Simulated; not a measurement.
# Hg10Sr2, r2SCAN: a self-consistent calculation at fixed positions

Program: an electronic-structure code (development build), plane waves with its own PAW datasets. The cell is a slab in vacuum. It was generated, and needn't be a real material.

## Input

Lengths are in Å, energies in eV and positions fractional. Keys for the starting density, mixing and convergence are left out.

```yaml
crystal:
  lattice:
    - [5.997221, 0.0, 0.0]
    - [2.991944, 5.206251, 0.0]
    - [0.0, 0.0, 24.48576314]
  atoms:
    - { symbol: Hg, position: [0.428769, 0.281503, 0.3471405] }
    - { symbol: Hg, position: [0.29514, 0.386111, 0.54806068] }
    - { symbol: Hg, position: [0.646857, 0.697259, 0.36728911] }
    - { symbol: Hg, position: [0.564569, 0.763522, 0.54356163] }
    - { symbol: Hg, position: [0.510285, 0.470461, 0.44252858] }
    - { symbol: Hg, position: [0.509119, 0.490875, 0.64212999] }
    - { symbol: Hg, position: [0.512792, 0.97195, 0.44709269] }
    - { symbol: Hg, position: [0.425709, 0.072572, 0.6528595] }
    - { symbol: Hg, position: [0.982909, 0.50627, 0.44972372] }
    - { symbol: Hg, position: [0.036586, 0.442001, 0.63467835] }
    - { symbol: Sr, position: [0.993224, 0.005873, 0.35654473] }
    - { symbol: Sr, position: [0.063812, 0.961923, 0.53754678] }
kpoints:
  mp_grid: { grid: [4, 4, 1], shift: [0.5, 0.5, 0.0] }
magnetization:
  spin_polarized: false
scf:
  occupations: { method: fermi_dirac }
  lower_state_search: "off"
hamiltonian:
  pseudopotentials: { kind: paw }
  xc: r2scan
efield:
  axis: 3
  dipole_correction: true
basis:
  ecutwfc: 500
```

## Result

- Free energy: -145384.6105 eV per cell, -12115.3842 eV per atom (its zero depends on the PAW datasets)
- Energy extrapolated to zero smearing: -145384.5039 eV per cell
- Valence electrons: 220
- k-points at the start of the run: 8
- Spin: not polarised

Electrons near each atom are the smooth valence density's integral over a sphere (radii in Å: Hg 1.40, Sr 1.40). The spheres may overlap, only waves up to 11 Å⁻¹ are summed, and the values aren't ionic charges.

| Atom | Electrons |
|---|---|
| Hg 1 | 18.65 |
| Hg 2 | 18.78 |
| Hg 3 | 18.87 |
| Hg 4 | 18.78 |
| Hg 5 | 18.75 |
| Hg 6 | 18.60 |
| Hg 7 | 18.90 |
| Hg 8 | 18.79 |
| Hg 9 | 18.70 |
| Hg 10 | 18.88 |
| Sr 11 | 7.97 |
| Sr 12 | 8.09 |

Long-wave Fourier components of the smooth valence density, as its integral over the cell times exp(-iG·r), in electrons:

| h k l | d, Å | Re | Im |
|---|---|---|---|
| 0 0 1 | 24.486 | -172 | 1.83 |
| 0 0 2 | 12.243 | 62.4 | 1.17 |
| 0 0 3 | 8.162 | 30.3 | -9.37 |
| 0 0 4 | 6.121 | -53.8 | 17.7 |
| 0 1 0 | 5.206 | -40.4 | -7.28 |
| 1 0 0 | 5.200 | -64.4 | -12.1 |
| 1 1 0 | 5.194 | -48.0 | -1.54 |
| 0 1 1 | 5.092 | 40.9 | -7.29 |
| 0 1 -1 | 5.092 | 25.5 | 7.20 |
| 1 0 1 | 5.086 | 65.5 | 12.6 |
| 1 0 -1 | 5.086 | 30.4 | 5.41 |
| 1 1 1 | 5.081 | 42.4 | -2.86 |
| 1 1 -1 | 5.081 | 33.4 | 9.19 |
| 0 0 5 | 4.897 | 17.1 | -19.5 |

This state isn't known to be the ground state.
